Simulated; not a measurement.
# MgAlF5, r2SCAN: a self-consistent calculation at fixed positions

Program: an electronic-structure code (development build), plane waves with its own PAW datasets. The cell matches entry 9017774 of the Crystallography Open Database, at 1.045 times its volume per atom.

## Input

Lengths are in Å, energies in eV and positions fractional. Keys for the starting density, mixing and convergence are left out.

```yaml
crystal:
  lattice:
    - [0.0, 0.0, 3.595569]
    - [3.687919, -3.106925, 1.797785]
    - [3.687919, 3.106925, -1.797785]
  atoms:
    - { symbol: Mg, position: [0.0, 0.0, 0.0] }
    - { symbol: Al, position: [0.0, 0.5, 0.5] }
    - { symbol: F, position: [0.0, 0.74, 0.74] }
    - { symbol: F, position: [0.0, 0.26, 0.26] }
    - { symbol: F, position: [0.5, 0.5, 0.5] }
    - { symbol: F, position: [0.71, 0.79, 0.21] }
    - { symbol: F, position: [0.29, 0.21, 0.79] }
kpoints:
  mp_grid: { grid: [6, 4, 4], shift: [0.5, 0.0, 0.0] }
magnetization:
  spin_polarized: false
scf:
  occupations: { method: cold, width: 0.17 }
  lower_state_search: "off"
hamiltonian:
  pseudopotentials: { kind: paw }
  xc: r2scan
basis:
  ecutwfc: 500
```

## Result

- Free energy: -6527.6743 eV per cell, -932.5249 eV per atom (its zero depends on the PAW datasets)
- Energy extrapolated to zero smearing: -6527.6743 eV per cell
- Valence electrons: 48
- k-points at the start of the run: 30
- Spin: not polarised

Electrons near each atom are the smooth valence density's integral over a sphere (radii in Å: Mg 1.40, Al 1.40, F 0.96). The spheres may overlap, only waves up to 11 Å⁻¹ are summed, and the values aren't ionic charges.

| Atom | Electrons |
|---|---|
| Mg 1 | 9.31 |
| Al 2 | 4.92 |
| F 3 | 6.83 |
| F 4 | 6.83 |
| F 5 | 6.86 |
| F 6 | 6.81 |
| F 7 | 6.81 |

Long-wave Fourier components of the smooth valence density, as its integral over the cell times exp(-iG·r), in electrons:

| h k l | d, Å | Re | Im |
|---|---|---|---|
| 0 0 1 | 4.752 | 2.89 | 0.00 |
| 0 1 0 | 4.752 | 2.89 | 0.00 |
| 0 1 1 | 3.688 | 14.3 | 0.00 |
| 1 0 -1 | 3.232 | 0.22 | 0.00 |
| 1 1 0 | 3.232 | 0.22 | 0.00 |
| 1 1 -1 | 3.112 | 10.4 | 0.00 |
| 1 0 0 | 3.112 | 10.4 | 0.00 |
| 0 1 -1 | 3.107 | 14.6 | 0.00 |
| 1 0 -2 | 2.378 | -10.1 | 0.00 |
| 1 1 1 | 2.378 | -10.1 | 0.00 |
| 1 2 0 | 2.378 | -10.1 | 0.00 |
| 1 -1 -1 | 2.378 | -10.1 | 0.00 |
| 0 0 2 | 2.376 | -6.56 | 0.00 |
| 0 2 0 | 2.376 | -6.56 | 0.00 |

This state isn't known to be the ground state.
